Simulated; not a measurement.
# Sr2F2In2S4, a composed functional: a self-consistent calculation at fixed positions

Program: an electronic-structure code (development build), plane waves with its own PAW datasets. The cell is a known structure type with other elements put in, at an estimated volume. It was generated, and needn't be a real material.

## Input

Lengths are in Å, energies in eV and positions fractional. Keys for the starting density, mixing and convergence are left out.

```yaml
crystal:
  lattice:
    - [3.964221, 0.0, 0.0]
    - [0.0, 3.964221, 0.0]
    - [0.0, 0.0, 13.425289]
  atoms:
    - { symbol: Sr, position: [0.25, 0.25, 0.1025] }
    - { symbol: Sr, position: [0.75, 0.75, 0.8975] }
    - { symbol: F, position: [0.75, 0.25, 0.0] }
    - { symbol: F, position: [0.25, 0.75, 0.0] }
    - { symbol: In, position: [0.25, 0.25, 0.6286] }
    - { symbol: In, position: [0.75, 0.75, 0.3714] }
    - { symbol: S, position: [0.25, 0.25, 0.379] }
    - { symbol: S, position: [0.75, 0.75, 0.621] }
    - { symbol: S, position: [0.25, 0.25, 0.811] }
    - { symbol: S, position: [0.75, 0.75, 0.189] }
kpoints:
  mp_grid: { grid: [5, 5, 2], shift: [0.5, 0.5, 0.5] }
magnetization:
  spin_polarized: false
scf:
  occupations: { method: fermi_dirac }
  lower_state_search: "off"
hamiltonian:
  pseudopotentials: { kind: paw }
  xc: { exchange: { b88: 0.39, rpw86: 0.61 }, correlation: lda }
basis:
  ecutwfc: 420
```

## Result

- Free energy: -23984.8592 eV per cell, -2398.4859 eV per atom (its zero depends on the PAW datasets)
- Energy extrapolated to zero smearing: -23984.8300 eV per cell
- Valence electrons: 84
- k-points at the start of the run: 6
- Spin: not polarised

Electrons near each atom are the smooth valence density's integral over a sphere (radii in Å: Sr 1.40, F 0.96, In 1.40, S 1.32). The spheres may overlap, only waves up to 11 Å⁻¹ are summed, and the values aren't ionic charges.

| Atom | Electrons |
|---|---|
| Sr 1 | 8.11 |
| Sr 2 | 8.11 |
| F 3 | 6.79 |
| F 4 | 6.79 |
| In 5 | 11.30 |
| In 6 | 11.30 |
| S 7 | 5.25 |
| S 8 | 5.25 |
| S 9 | 5.41 |
| S 10 | 5.41 |

Long-wave Fourier components of the smooth valence density, as its integral over the cell times exp(-iG·r), in electrons:

| h k l | d, Å | Re | Im |
|---|---|---|---|
| 0 0 1 | 13.425 | 7.75 | 0.00 |
| 0 0 2 | 6.713 | 9.97 | 0.00 |
| 0 0 3 | 4.475 | 20.2 | 0.00 |
| 0 1 1 | 3.802 | 7.64 | 0.00 |
| 0 1 -1 | 3.802 | -7.64 | 0.00 |
| 1 0 1 | 3.802 | 7.64 | 0.00 |
| 1 0 -1 | 3.802 | -7.64 | 0.00 |
| 0 1 2 | 3.413 | -15.8 | 0.00 |
| 0 1 -2 | 3.413 | 15.8 | 0.00 |
| 1 0 2 | 3.413 | -15.8 | 0.00 |
| 1 0 -2 | 3.413 | 15.8 | 0.00 |
| 0 0 4 | 3.356 | -19.4 | 0.00 |
| 0 1 3 | 2.967 | -5.15 | 0.00 |
| 0 1 -3 | 2.967 | 5.15 | 0.00 |

This state isn't known to be the ground state.
